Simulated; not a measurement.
# V2P2, r2SCAN: a self-consistent calculation at fixed positions

Program: an electronic-structure code (development build), plane waves with its own PAW datasets. The cell matches entry 9008921 of the Crystallography Open Database, at 1.041 times its volume per atom.

## Input

Lengths are in Å, energies in eV and positions fractional. Keys for the starting density, mixing and convergence are left out.

```yaml
crystal:
  lattice:
    - [1.61149, 2.791182, 0.0]
    - [-1.61149, 2.791182, 0.0]
    - [0.0, 0.0, 6.304069]
  atoms:
    - { symbol: V, position: [0.0, 0.0, 0.0] }
    - { symbol: V, position: [0.0, 0.0, 0.5] }
    - { symbol: P, position: [0.33333, 0.33334, 0.25] }
    - { symbol: P, position: [0.66666, 0.66667, 0.75] }
kpoints:
  mp_grid: { grid: [6, 6, 3], shift: [0.0, 0.0, 0.5] }
magnetization:
  spin_polarized: false
scf:
  occupations: { method: gaussian, width: 0.015 }
  lower_state_search: "off"
hamiltonian:
  pseudopotentials: { kind: paw }
  xc: r2scan
basis:
  ecutwfc: 500
```

## Result

- Free energy: -7355.8997 eV per cell, -1838.9749 eV per atom (its zero depends on the PAW datasets)
- Energy extrapolated to zero smearing: -7355.8997 eV per cell
- Valence electrons: 36
- k-points at the start of the run: 14
- Spin: not polarised

Electrons near each atom are the smooth valence density's integral over a sphere (radii in Å: V 1.40, P 1.39). The spheres may overlap, only waves up to 11 Å⁻¹ are summed, and the values aren't ionic charges.

| Atom | Electrons |
|---|---|
| V 1 | 12.43 |
| V 2 | 12.43 |
| P 3 | 4.92 |
| P 4 | 4.92 |

Long-wave Fourier components of the smooth valence density, as its integral over the cell times exp(-iG·r), in electrons:

| h k l | d, Å | Re | Im |
|---|---|---|---|
| 0 0 2 | 3.152 | 13.2 | 0.00 |
| 0 1 0 | 2.791 | 14.3 | 0.00 |
| 1 0 0 | 2.791 | 14.3 | 0.00 |
| 1 1 0 | 2.791 | 14.3 | 0.00 |
| 0 1 1 | 2.552 | -1.98 | 0.00 |
| 0 1 -1 | 2.552 | 1.98 | 0.00 |
| 1 0 1 | 2.552 | -1.98 | 0.00 |
| 1 0 -1 | 2.552 | 1.98 | 0.00 |
| 1 1 1 | 2.552 | 1.98 | 0.00 |
| 1 1 -1 | 2.552 | -1.98 | 0.00 |
| 1 1 2 | 2.090 | 12.3 | 0.00 |
| 1 1 -2 | 2.090 | 12.3 | 0.00 |
| 0 1 2 | 2.090 | 12.3 | 0.00 |
| 0 1 -2 | 2.090 | 12.3 | 0.00 |

This state isn't known to be the ground state.
